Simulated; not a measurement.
# B2Ru3Sm, PBE: a self-consistent calculation at fixed positions

Program: an electronic-structure code (development build), plane waves with its own PAW datasets. The cell matches entry 1510820 of the Crystallography Open Database, at 0.975 times its volume per atom.

## Input

Lengths are in Å, energies in eV and positions fractional. Keys for the starting density, mixing and convergence are left out.

```yaml
crystal:
  lattice:
    - [5.489502, 0.0, 0.0]
    - [-2.744751, 4.754052, 0.0]
    - [0.0, 0.0, 2.971828]
  atoms:
    - { symbol: B, position: [0.3333, 0.6667, 0.0] }
    - { symbol: B, position: [0.6666, 0.3333, 0.0] }
    - { symbol: Ru, position: [0.5, 0.0, 0.5] }
    - { symbol: Ru, position: [0.5, 0.5, 0.5] }
    - { symbol: Ru, position: [0.0, 0.5, 0.5] }
    - { symbol: Sm, position: [0.0, 0.0, 0.0] }
kpoints:
  mp_grid: { grid: [4, 4, 6], shift: [0.0, 0.0, 0.5] }
magnetization:
  spin_polarized: false
scf:
  occupations: { method: fermi_dirac }
  lower_state_search: "off"
hamiltonian:
  pseudopotentials: { kind: paw }
  xc: pbe
basis:
  ecutwfc: 420
```

## Result

- Free energy: -26190.8614 eV per cell, -4365.1436 eV per atom (its zero depends on the PAW datasets)
- Energy extrapolated to zero smearing: -26190.5347 eV per cell
- Valence electrons: 70
- k-points at the start of the run: 21
- Spin: not polarised

Electrons near each atom are the smooth valence density's integral over a sphere (radii in Å: B 1.15, Ru 1.40, Sm 1.40). The spheres may overlap, only waves up to 11 Å⁻¹ are summed, and the values aren't ionic charges.

| Atom | Electrons |
|---|---|
| B 1 | 3.24 |
| B 2 | 3.24 |
| Ru 3 | 15.56 |
| Ru 4 | 15.56 |
| Ru 5 | 15.56 |
| Sm 6 | 13.87 |

Long-wave Fourier components of the smooth valence density, as its integral over the cell times exp(-iG·r), in electrons:

| h k l | d, Å | Re | Im |
|---|---|---|---|
| 0 1 0 | 4.754 | -3.00 | 0.00 |
| 1 0 0 | 4.754 | -3.00 | 0.00 |
| 1 -1 0 | 4.754 | -3.00 | 0.00 |
| 0 0 1 | 2.972 | -17.4 | 0.00 |
| 1 1 0 | 2.745 | 1.24 | 0.00 |
| 1 -2 0 | 2.745 | 1.24 | 0.00 |
| 2 -1 0 | 2.745 | 1.24 | 0.00 |
| 0 1 1 | 2.520 | 14.1 | 0.00 |
| 0 1 -1 | 2.520 | 14.1 | 0.00 |
| 1 0 1 | 2.520 | 14.1 | 0.00 |
| 1 0 -1 | 2.520 | 14.1 | 0.00 |
| 1 -1 1 | 2.520 | 14.1 | 0.00 |
| 1 -1 -1 | 2.520 | 14.1 | 0.00 |
| 0 2 0 | 2.377 | 27.9 | 0.00 |

This state isn't known to be the ground state.
